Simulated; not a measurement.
# Pt2H6Eu2, PBE: a self-consistent calculation at fixed positions

Program: an electronic-structure code (development build), plane waves with its own PAW datasets. The cell is a known structure type with other elements put in, at an estimated volume. It was generated, and needn't be a real material.

## Input

Lengths are in Å, energies in eV and positions fractional. Keys for the starting density, mixing and convergence are left out.

```yaml
crystal:
  lattice:
    - [3.8773991, 0.0, 0.0]
    - [0.0, 7.7547982, 0.0]
    - [0.0, 0.0, 3.8773991]
  atoms:
    - { symbol: Pt, position: [0.0, 0.0, 0.0] }
    - { symbol: Pt, position: [0.0, 0.5, 0.0] }
    - { symbol: H, position: [0.5, 0.0, 0.0] }
    - { symbol: H, position: [0.5, 0.5, 0.0] }
    - { symbol: H, position: [0.0, 0.25, 0.0] }
    - { symbol: H, position: [0.0, 0.75, 0.0] }
    - { symbol: H, position: [0.0, 0.0, 0.5] }
    - { symbol: H, position: [0.0, 0.5, 0.5] }
    - { symbol: Eu, position: [0.5, 0.25, 0.5] }
    - { symbol: Eu, position: [0.5, 0.75, 0.5] }
kpoints:
  mp_grid: { grid: [5, 3, 5], shift: [0.5, 0.0, 0.5] }
magnetization:
  spin_polarized: true
scf:
  occupations: { method: gaussian, width: 0.0124 }
hamiltonian:
  pseudopotentials: { kind: paw }
  xc: pbe
basis:
  ecutwfc: 420
```

## Result

- Free energy: -42679.8922 eV per cell, -4267.9892 eV per atom (its zero depends on the PAW datasets)
- Energy extrapolated to zero smearing: -42679.8915 eV per cell
- Valence electrons: 76
- k-points at the start of the run: 12
- Spin: collinear
- Total spin moment of the cell: about 13.9 μB

Electrons near each atom are the smooth valence density's integral over a sphere (radii in Å: Pt 1.40, H 0.66, Eu 1.40). The spheres may overlap, only waves up to 11 Å⁻¹ are summed, and the values aren't ionic charges. The spin moments are the program's own, from other spheres that don't overlap.

| Atom | Electrons | Spin moment, μB |
|---|---|---|
| Pt 1 | 17.09 | -0.02 |
| Pt 2 | 17.09 | -0.02 |
| H 3 | 0.63 | -0.01 |
| H 4 | 0.63 | -0.01 |
| H 5 | 0.63 | -0.01 |
| H 6 | 0.63 | -0.01 |
| H 7 | 0.63 | -0.01 |
| H 8 | 0.63 | -0.01 |
| Eu 9 | 14.78 | 6.70 |
| Eu 10 | 14.78 | 6.70 |

Long-wave Fourier components of the smooth valence density, as its integral over the cell times exp(-iG·r), in electrons:

| h k l | d, Å | Re | Im |
|---|---|---|---|
| 0 0 1 | 3.877 | 4.48 | 0.00 |
| 0 2 0 | 3.877 | 4.53 | 0.00 |
| 1 0 0 | 3.877 | 4.48 | 0.00 |
| 0 2 1 | 2.742 | 36.5 | 0.00 |
| 0 2 -1 | 2.742 | 36.5 | 0.00 |
| 1 0 1 | 2.742 | 36.5 | 0.00 |
| 1 0 -1 | 2.742 | 36.5 | 0.00 |
| 1 2 0 | 2.742 | 36.5 | 0.00 |
| 1 -2 0 | 2.742 | 36.5 | 0.00 |
| 1 2 1 | 2.239 | -2.03 | 0.00 |
| 1 2 -1 | 2.239 | -2.03 | 0.00 |
| 1 -2 1 | 2.239 | -2.03 | 0.00 |
| 1 -2 -1 | 2.239 | -2.03 | 0.00 |
| 0 0 2 | 1.939 | 25.6 | 0.00 |

This state isn't known to be the ground state.
